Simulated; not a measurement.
# GdSi2, HSE06: a self-consistent calculation at fixed positions

Program: an electronic-structure code (development build), plane waves with its own PAW datasets. The cell is a known structure type with other elements put in, at an estimated volume. It was generated, and needn't be a real material.

## Input

Lengths are in Å, energies in eV and positions fractional. Keys for the starting density, mixing and convergence are left out.

```yaml
crystal:
  lattice:
    - [4.113754, 0.0, 0.0]
    - [-2.056877, 3.56262, 0.0]
    - [0.0, 0.0, 4.029979]
  atoms:
    - { symbol: Gd, position: [0.0, 0.0, 0.0] }
    - { symbol: Si, position: [0.3333, 0.6667, 0.5] }
    - { symbol: Si, position: [0.6666, 0.3333, 0.5] }
kpoints:
  mp_grid: { grid: [3, 3, 3], shift: [0, 0, 0] }
magnetization:
  spin_polarized: false
scf:
  occupations: { method: fermi_dirac }
hamiltonian:
  pseudopotentials: { kind: paw }
  xc: hse06
basis:
  ecutwfc: 420
```

## Result

The hybrid ran on the mesh above. Its free energy and density were then corrected to a 5×5×5 mesh, by adding the change that a PBE run showed between the two meshes.

- Free energy: -10599.6664 eV per cell, -3533.2221 eV per atom (its zero depends on the PAW datasets)
- Valence electrons: 26
- Spin: not polarised

Electrons near each atom are the smooth valence density's integral over a sphere (radii in Å: Gd 1.40, Si 1.40). The spheres may overlap, only waves up to 11 Å⁻¹ are summed, and the values aren't ionic charges.

| Atom | Electrons |
|---|---|
| Gd 1 | 15.95 |
| Si 2 | 3.54 |
| Si 3 | 3.54 |

Long-wave Fourier components of the smooth valence density, as its integral over the cell times exp(-iG·r), in electrons:

| h k l | d, Å | Re | Im |
|---|---|---|---|
| 0 0 1 | 4.030 | 9.14 | 0.00 |
| 0 1 0 | 3.563 | 10.4 | 0.00 |
| 1 0 0 | 3.563 | 10.4 | 0.00 |
| 1 -1 0 | 3.563 | 10.4 | 0.00 |
| 0 1 1 | 2.669 | 10.2 | 0.00 |
| 0 1 -1 | 2.669 | 10.2 | 0.00 |
| 1 0 1 | 2.669 | 10.2 | 0.00 |
| 1 0 -1 | 2.669 | 10.2 | 0.00 |
| 1 -1 1 | 2.669 | 10.2 | 0.00 |
| 1 -1 -1 | 2.669 | 10.2 | 0.00 |
| 1 1 0 | 2.057 | 7.09 | 0.00 |
| 1 -2 0 | 2.057 | 7.07 | 0.00 |
| 2 -1 0 | 2.057 | 7.09 | 0.00 |
| 0 0 2 | 2.015 | 6.72 | 0.00 |

A later search on this cell and these settings reached a lower state, so the state above isn't the ground state.
